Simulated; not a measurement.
# Sc5Pd4Si6, a composed functional: a self-consistent calculation at fixed positions

Program: an electronic-structure code (development build), plane waves with its own PAW datasets. The cell is strained, with displaced atoms. It was generated, and needn't be a real material.

## Input

Lengths are in Å, energies in eV and positions fractional. Keys for the starting density, mixing and convergence are left out.

```yaml
crystal:
  lattice:
    - [-2.142468, 4.767299, 6.65118]
    - [4.165997, 0.012611, -0.04501]
    - [2.172468, 4.733315, -6.617684]
  atoms:
    - { symbol: Sc, position: [0.000392, 0.000523, 0.992084] }
    - { symbol: Sc, position: [0.27107, 0.273977, 0.721535] }
    - { symbol: Sc, position: [0.72774, 0.738006, 0.26708] }
    - { symbol: Sc, position: [0.67657, 0.510218, 0.67173] }
    - { symbol: Sc, position: [0.326355, 0.502836, 0.333197] }
    - { symbol: Pd, position: [0.442824, 0.166856, 0.09291] }
    - { symbol: Pd, position: [0.901585, 0.163718, 0.561867] }
    - { symbol: Pd, position: [0.560861, 0.823409, 0.897755] }
    - { symbol: Pd, position: [0.093061, 0.831524, 0.431394] }
    - { symbol: Si, position: [0.737147, 0.379461, 0.021276] }
    - { symbol: Si, position: [0.977918, 0.365819, 0.2702] }
    - { symbol: Si, position: [0.269834, 0.643867, 0.978961] }
    - { symbol: Si, position: [0.0265, 0.664032, 0.727711] }
    - { symbol: Si, position: [0.40852, 0.910102, 0.588373] }
    - { symbol: Si, position: [0.588418, 0.098118, 0.40756] }
kpoints:
  mp_grid: { grid: [3, 5, 3], shift: [0.0, 0.5, 0.5] }
magnetization:
  spin_polarized: false
scf:
  occupations: { method: fermi_dirac }
  lower_state_search: "off"
hamiltonian:
  pseudopotentials: { kind: paw }
  xc:
    exchange: { pbe: { weight: 1.0, kappa: 0.978, mu: 0.1712 } }
    correlation: lyp
basis:
  ecutwfc: 420
```

## Result

- Free energy: -42146.7006 eV per cell, -2809.7800 eV per atom (its zero depends on the PAW datasets)
- Energy extrapolated to zero smearing: -42146.6210 eV per cell
- Valence electrons: 151
- k-points at the start of the run: 23
- Spin: not polarised

Electrons near each atom are the smooth valence density's integral over a sphere (radii in Å: Sc 1.40, Pd 1.40, Si 1.40). The spheres may overlap, only waves up to 11 Å⁻¹ are summed, and the values aren't ionic charges.

| Atom | Electrons |
|---|---|
| Sc 1 | 9.35 |
| Sc 2 | 9.60 |
| Sc 3 | 9.59 |
| Sc 4 | 9.55 |
| Sc 5 | 9.56 |
| Pd 6 | 17.46 |
| Pd 7 | 17.48 |
| Pd 8 | 17.47 |
| Pd 9 | 17.49 |
| Si 10 | 3.57 |
| Si 11 | 3.60 |
| Si 12 | 3.52 |
| Si 13 | 3.58 |
| Si 14 | 3.70 |
| Si 15 | 3.67 |

Long-wave Fourier components of the smooth valence density, as its integral over the cell times exp(-iG·r), in electrons:

| h k l | d, Å | Re | Im |
|---|---|---|---|
| 1 0 0 | 7.741 | -5.15 | 0.74 |
| 0 0 1 | 7.689 | -5.82 | 0.61 |
| 1 0 -1 | 6.611 | -25.7 | 1.08 |
| 1 0 1 | 4.750 | -37.3 | -0.21 |
| 2 0 -1 | 4.009 | 9.69 | -0.66 |
| 1 -1 -1 | 3.998 | 14.5 | -2.58 |
| 1 0 -2 | 3.987 | 6.34 | -1.43 |
| 0 1 0 | 3.948 | 15.8 | 1.63 |
| 2 0 0 | 3.871 | 15.6 | -0.01 |
| 0 0 2 | 3.845 | 14.4 | 1.29 |
| 0 1 1 | 3.824 | 13.8 | 0.11 |
| 1 -1 0 | 3.806 | 15.6 | 0.52 |
| 1 -1 -2 | 3.335 | 3.18 | -1.24 |
| 2 -1 -1 | 3.332 | 2.78 | 1.25 |

This state isn't known to be the ground state.
